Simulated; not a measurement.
# O2FeLi, a composed functional: a self-consistent calculation at fixed positions

Program: an electronic-structure code (development build), plane waves with its own PAW datasets. The cell is a known structure type with other elements put in, at an estimated volume. It was generated, and needn't be a real material.

## Input

Lengths are in Å, energies in eV and positions fractional. Keys for the starting density, mixing and convergence are left out.

```yaml
crystal:
  lattice:
    - [1.43400125, 2.48375715, 0.0]
    - [-1.43400125, 2.48375715, 0.0]
    - [0.0, -1.65583776, 4.77253384]
  atoms:
    - { symbol: O, position: [0.2268, 0.2268, 0.6804] }
    - { symbol: O, position: [0.7732, 0.7732, 0.3196] }
    - { symbol: Fe, position: [0.0, 0.0, 0.0], spin: 4.0 }
    - { symbol: Li, position: [0.5, 0.5, 0.5] }
kpoints:
  mp_grid: { grid: [4, 4, 2], shift: [0, 0, 0] }
magnetization:
  spin_polarized: true
scf:
  occupations: { method: fermi_dirac }
hamiltonian:
  pseudopotentials: { kind: paw }
  xc: { preset: r2scan0, exx: 0.117 }
basis:
  ecutwfc: 500
```

## Result

The hybrid ran on the mesh above. Its free energy and density were then corrected to a 7×7×4 mesh, by adding the change that an r2SCAN run showed between the two meshes.

- Free energy: -5826.3955 eV per cell, -1456.5989 eV per atom (its zero depends on the PAW datasets)
- Valence electrons: 31
- k-points at the start of the run: 14
- Spin: collinear
- Total spin moment of the cell: about 5.0 μB

Electrons near each atom are the smooth valence density's integral over a sphere (radii in Å: O 0.95, Fe 1.40, Li 1.40). The spheres may overlap, only waves up to 11 Å⁻¹ are summed, and the values aren't ionic charges. The spin moments are the program's own, from other spheres that don't overlap.

| Atom | Electrons | Spin moment, μB |
|---|---|---|
| O 1 | 5.65 | 0.47 |
| O 2 | 5.65 | 0.47 |
| Fe 3 | 15.05 | 3.94 |
| Li 4 | 5.31 | 0.01 |

Long-wave Fourier components of the smooth valence density, as its integral over the cell times exp(-iG·r), in electrons:

| h k l | d, Å | Re | Im |
|---|---|---|---|
| 0 0 1 | 4.772 | 6.48 | 0.00 |
| 0 1 0 | 2.447 | 9.22 | 0.00 |
| 1 1 -1 | 2.447 | 9.22 | 0.00 |
| 1 0 0 | 2.447 | 9.22 | 0.00 |
| 0 0 2 | 2.386 | 6.48 | 0.00 |
| 0 1 -1 | 2.346 | 4.20 | 0.00 |
| 1 1 0 | 2.346 | 4.20 | 0.00 |
| 1 0 -1 | 2.346 | 4.20 | 0.00 |
| 0 1 1 | 2.041 | 15.3 | 0.00 |
| 1 1 -2 | 2.041 | 15.3 | 0.00 |
| 1 0 1 | 2.041 | 15.3 | 0.00 |
| 1 1 1 | 1.876 | 10.0 | 0.00 |
| 0 1 -2 | 1.876 | 10.0 | 0.00 |
| 1 0 -2 | 1.876 | 10.0 | 0.00 |

This state isn't known to be the ground state. A hybrid can settle in a wrong state on a partly filled d or f shell, so these values are doubtful.
